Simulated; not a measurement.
# GeO4, a composed functional: a self-consistent calculation at fixed positions

Program: an electronic-structure code (development build), plane waves with its own PAW datasets. The system is an isolated atom, molecule or cluster in a periodic box.

## Input

Lengths are in Å, energies in eV and positions fractional. Keys for the starting density, mixing and convergence are left out.

```yaml
crystal:
  lattice:
    - [12.303514, 0.0, 0.0]
    - [0.0, 12.18181, 0.0]
    - [0.0, 0.0, 12.473916]
  atoms:
    - { symbol: Ge, position: [0.470692876, 0.514723599, 0.498692157] }
    - { symbol: O, position: [0.45966113, 0.595360122, 0.604835689] }
    - { symbol: O, position: [0.59936273, 0.480553326, 0.485234617] }
    - { symbol: O, position: [0.432899924, 0.579263737, 0.395164311] }
    - { symbol: O, position: [0.40063727, 0.404639878, 0.515472542] }
kpoints:
  mp_grid: { grid: [1, 1, 1], shift: [0.0, 0.0, 0.0] }
magnetization:
  spin_polarized: true
scf:
  occupations: { method: gaussian, width: 0.0174 }
hamiltonian:
  pseudopotentials: { kind: paw }
  xc: { exchange: { pbe: 0.32, rpbe: 0.68 }, correlation: lda }
total_charge: 1
basis:
  ecutwfc: 420
```

## Result

- Free energy: -6617.2774 eV per cell, -1323.4555 eV per atom (its zero depends on the PAW datasets)
- Energy extrapolated to zero smearing: -6617.2774 eV per cell
- Valence electrons: 37
- k-points at the start of the run: 1
- Spin: collinear
- Total spin moment of the cell: about 5.0 μB

Electrons near each atom are the smooth valence density's integral over a sphere (radii in Å: Ge 1.40, O 0.95). The spheres may overlap, only waves up to 11 Å⁻¹ are summed, and the values aren't ionic charges. The spin moments are the program's own, from other spheres that don't overlap.

| Atom | Electrons | Spin moment, μB |
|---|---|---|
| Ge 1 | 16.77 | 0.01 |
| O 2 | 5.39 | 1.00 |
| O 3 | 5.41 | 0.99 |
| O 4 | 5.50 | 0.88 |
| O 5 | 5.46 | 0.92 |

Long-wave Fourier components of the smooth valence density, as its integral over the cell times exp(-iG·r), in electrons:

| h k l | d, Å | Re | Im |
|---|---|---|---|
| 0 0 1 | 12.474 | -33.7 | -0.12 |
| 1 0 0 | 12.303 | -33.1 | -6.22 |
| 0 1 0 | 12.182 | -33.3 | 3.25 |
| 1 0 1 | 8.759 | 30.2 | 5.22 |
| 1 0 -1 | 8.759 | 30.0 | 5.37 |
| 0 1 1 | 8.715 | 30.5 | -1.56 |
| 0 1 -1 | 8.715 | 30.6 | -2.33 |
| 1 1 0 | 8.656 | 30.5 | 1.40 |
| 1 -1 0 | 8.656 | 29.2 | 8.54 |
| 1 1 1 | 7.112 | -27.4 | -2.46 |
| 1 1 -1 | 7.112 | -27.8 | -1.25 |
| 1 -1 1 | 7.112 | -27.3 | -6.33 |
| 1 -1 -1 | 7.112 | -26.9 | -6.76 |
| 0 0 2 | 6.237 | 25.6 | 0.20 |

This state isn't known to be the ground state.
